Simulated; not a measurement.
# Ta4Mn8, PBE: a self-consistent calculation at fixed positions

Program: an electronic-structure code (development build), plane waves with its own PAW datasets. The cell is disordered. It was generated, and needn't be a real material.

## Input

Lengths are in Å, energies in eV and positions fractional. Keys for the starting density, mixing and convergence are left out.

```yaml
crystal:
  lattice:
    - [5.317859, -0.481536, 0.012592]
    - [0.702721, 6.485025, -0.342529]
    - [-0.128892, -0.52208, 4.649049]
  atoms:
    - { symbol: Ta, position: [0.440361, 0.965567, 0.496965] }
    - { symbol: Ta, position: [0.835512, 0.928657, 0.162984] }
    - { symbol: Ta, position: [0.13595, 0.652599, 0.538672] }
    - { symbol: Ta, position: [0.869813, 0.311666, 0.477259] }
    - { symbol: Mn, position: [0.691305, 0.645947, 0.400589] }
    - { symbol: Mn, position: [0.43365, 0.379769, 0.22235] }
    - { symbol: Mn, position: [0.733558, 0.550056, 0.910351] }
    - { symbol: Mn, position: [0.05054, 0.325043, 0.005932] }
    - { symbol: Mn, position: [0.670333, 0.184914, 0.881666] }
    - { symbol: Mn, position: [0.326882, 0.917162, 0.985536] }
    - { symbol: Mn, position: [0.018394, 0.015992, 0.694217] }
    - { symbol: Mn, position: [0.357831, 0.358795, 0.690832] }
kpoints:
  mp_grid: { grid: [4, 3, 4], shift: [0.5, 0.0, 0.0] }
magnetization:
  spin_polarized: false
scf:
  occupations: { method: cold, width: 0.0302 }
  lower_state_search: "off"
hamiltonian:
  pseudopotentials: { kind: paw }
  xc: pbe
basis:
  ecutwfc: 420
```

## Result

- Free energy: -70910.8750 eV per cell, -5909.2396 eV per atom (its zero depends on the PAW datasets)
- Energy extrapolated to zero smearing: -70910.8748 eV per cell
- Valence electrons: 172
- k-points at the start of the run: 24
- Spin: not polarised

Electrons near each atom are the smooth valence density's integral over a sphere (radii in Å: Ta 1.40, Mn 1.40). The spheres may overlap, only waves up to 11 Å⁻¹ are summed, and the values aren't ionic charges.

| Atom | Electrons |
|---|---|
| Ta 1 | 11.81 |
| Ta 2 | 11.63 |
| Ta 3 | 11.59 |
| Ta 4 | 11.89 |
| Mn 5 | 15.43 |
| Mn 6 | 15.27 |
| Mn 7 | 15.14 |
| Mn 8 | 15.43 |
| Mn 9 | 15.80 |
| Mn 10 | 14.95 |
| Mn 11 | 15.64 |
| Mn 12 | 15.35 |

Long-wave Fourier components of the smooth valence density, as its integral over the cell times exp(-iG·r), in electrons:

| h k l | d, Å | Re | Im |
|---|---|---|---|
| 0 1 0 | 6.441 | -5.04 | -18.3 |
| 1 0 0 | 5.338 | -3.81 | 8.93 |
| 0 0 1 | 4.615 | 5.03 | 12.5 |
| 1 1 0 | 4.141 | 3.78 | -8.59 |
| 0 1 -1 | 4.085 | -6.83 | -22.0 |
| 1 -1 0 | 4.080 | 9.81 | -8.61 |
| 1 0 -1 | 3.513 | -7.23 | -4.67 |
| 0 1 1 | 3.488 | 16.6 | -5.47 |
| 1 0 1 | 3.470 | 6.83 | 12.5 |
| 1 1 -1 | 3.277 | -0.85 | -18.0 |
| 0 2 0 | 3.220 | 10.3 | 19.6 |
| 1 -1 1 | 3.213 | -0.32 | -8.30 |
| 1 -1 -1 | 2.921 | -11.8 | 5.79 |
| 1 1 1 | 2.918 | 0.31 | 2.26 |

This state isn't known to be the ground state.
